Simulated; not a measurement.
# Sb4Th2, r2SCAN: a self-consistent calculation at fixed positions

Program: an electronic-structure code (development build), plane waves with its own PAW datasets. The cell matches entry 2310577 of the Crystallography Open Database, at 0.994 times its volume per atom.

## Input

Lengths are in Å, energies in eV and positions fractional. Keys for the starting density, mixing and convergence are left out.

```yaml
crystal:
  lattice:
    - [4.344452, 0.0, 0.0]
    - [0.0, 4.344452, 0.0]
    - [0.0, 0.0, 9.153989]
  atoms:
    - { symbol: Sb, position: [0.0, 0.0, 0.0] }
    - { symbol: Sb, position: [0.5, 0.5, 0.0] }
    - { symbol: Th, position: [0.0, 0.5, 0.275] }
    - { symbol: Th, position: [0.5, 0.0, 0.725] }
    - { symbol: Sb, position: [0.0, 0.5, 0.637] }
    - { symbol: Sb, position: [0.5, 0.0, 0.363] }
kpoints:
  mp_grid: { grid: [4, 4, 2], shift: [0.0, 0.0, 0.5] }
magnetization:
  spin_polarized: false
scf:
  occupations: { method: methfessel_paxton, width: 0.0161 }
  lower_state_search: "off"
hamiltonian:
  pseudopotentials: { kind: paw }
  xc: r2scan
basis:
  ecutwfc: 500
```

## Result

- Free energy: -52491.0639 eV per cell, -8748.5106 eV per atom (its zero depends on the PAW datasets)
- Energy extrapolated to zero smearing: -52491.0638 eV per cell
- Valence electrons: 84
- k-points at the start of the run: 6
- Spin: not polarised

Electrons near each atom are the smooth valence density's integral over a sphere (radii in Å: Sb 1.40, Th 1.40). The spheres may overlap, only waves up to 11 Å⁻¹ are summed, and the values aren't ionic charges.

| Atom | Electrons |
|---|---|
| Sb 1 | 13.18 |
| Sb 2 | 13.18 |
| Th 3 | 8.51 |
| Th 4 | 8.51 |
| Sb 5 | 13.30 |
| Sb 6 | 13.30 |

Long-wave Fourier components of the smooth valence density, as its integral over the cell times exp(-iG·r), in electrons:

| h k l | d, Å | Re | Im |
|---|---|---|---|
| 0 0 1 | 9.154 | 6.40 | 0.00 |
| 0 0 2 | 4.577 | 6.30 | 0.00 |
| 0 1 1 | 3.925 | 0.00 | -4.86 |
| 0 1 -1 | 3.925 | 0.00 | 4.86 |
| 1 0 1 | 3.925 | 0.00 | 4.86 |
| 1 0 -1 | 3.925 | 0.00 | -4.86 |
| 0 1 2 | 3.151 | 0.00 | 15.9 |
| 0 1 -2 | 3.151 | 0.00 | -15.9 |
| 1 0 2 | 3.151 | 0.00 | -15.9 |
| 1 0 -2 | 3.151 | 0.00 | 15.9 |
| 1 1 0 | 3.072 | -7.81 | 0.00 |
| 1 -1 0 | 3.072 | -7.81 | 0.00 |
| 0 0 3 | 3.051 | 36.7 | 0.00 |
| 1 1 1 | 2.912 | 29.7 | 0.00 |

This state isn't known to be the ground state.
